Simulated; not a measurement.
# PbFSr3, PBE: a self-consistent calculation at fixed positions

Program: an electronic-structure code (development build), plane waves with its own PAW datasets. The cell is a known structure type with other elements put in, at an estimated volume. It was generated, and needn't be a real material.

## Input

Lengths are in Å, energies in eV and positions fractional. Keys for the starting density, mixing and convergence are left out.

```yaml
crystal:
  lattice:
    - [5.164509, 0.0, 0.0]
    - [0.0, 5.164509, 0.0]
    - [0.0, 0.0, 5.164509]
  atoms:
    - { symbol: Pb, position: [0.0, 0.0, 0.0] }
    - { symbol: F, position: [0.5, 0.5, 0.5] }
    - { symbol: Sr, position: [0.0, 0.5, 0.5] }
    - { symbol: Sr, position: [0.5, 0.0, 0.5] }
    - { symbol: Sr, position: [0.5, 0.5, 0.0] }
kpoints:
  mp_grid: { grid: [4, 4, 4], shift: [0.5, 0.5, 0.5] }
magnetization:
  spin_polarized: false
scf:
  occupations: { method: fermi_dirac, width: 0.0194 }
  lower_state_search: "off"
hamiltonian:
  pseudopotentials: { kind: paw }
  xc: pbe
basis:
  ecutwfc: 420
```

## Result

- Free energy: -23350.8307 eV per cell, -4670.1661 eV per atom (its zero depends on the PAW datasets)
- Energy extrapolated to zero smearing: -23350.8271 eV per cell
- Valence electrons: 51
- k-points at the start of the run: 4
- Spin: not polarised

Electrons near each atom are the smooth valence density's integral over a sphere (radii in Å: Pb 1.40, F 0.96, Sr 1.40). The spheres may overlap, only waves up to 11 Å⁻¹ are summed, and the values aren't ionic charges.

| Atom | Electrons |
|---|---|
| Pb 1 | 12.11 |
| F 2 | 6.72 |
| Sr 3 | 8.11 |
| Sr 4 | 8.11 |
| Sr 5 | 8.11 |

Long-wave Fourier components of the smooth valence density, as its integral over the cell times exp(-iG·r), in electrons:

| h k l | d, Å | Re | Im |
|---|---|---|---|
| 0 0 1 | 5.165 | -2.37 | 0.00 |
| 0 1 0 | 5.165 | -2.37 | 0.00 |
| 1 0 0 | 5.165 | -2.37 | 0.00 |
| 0 1 1 | 3.652 | 9.22 | 0.00 |
| 0 1 -1 | 3.652 | 9.22 | 0.00 |
| 1 0 1 | 3.652 | 9.22 | 0.00 |
| 1 0 -1 | 3.652 | 9.22 | 0.00 |
| 1 1 0 | 3.652 | 9.22 | 0.00 |
| 1 -1 0 | 3.652 | 9.22 | 0.00 |
| 1 1 1 | 2.982 | 15.7 | 0.00 |
| 1 1 -1 | 2.982 | 15.7 | 0.00 |
| 1 -1 1 | 2.982 | 15.7 | 0.00 |
| 1 -1 -1 | 2.982 | 15.7 | 0.00 |
| 0 0 2 | 2.582 | 22.6 | 0.00 |

This state isn't known to be the ground state.
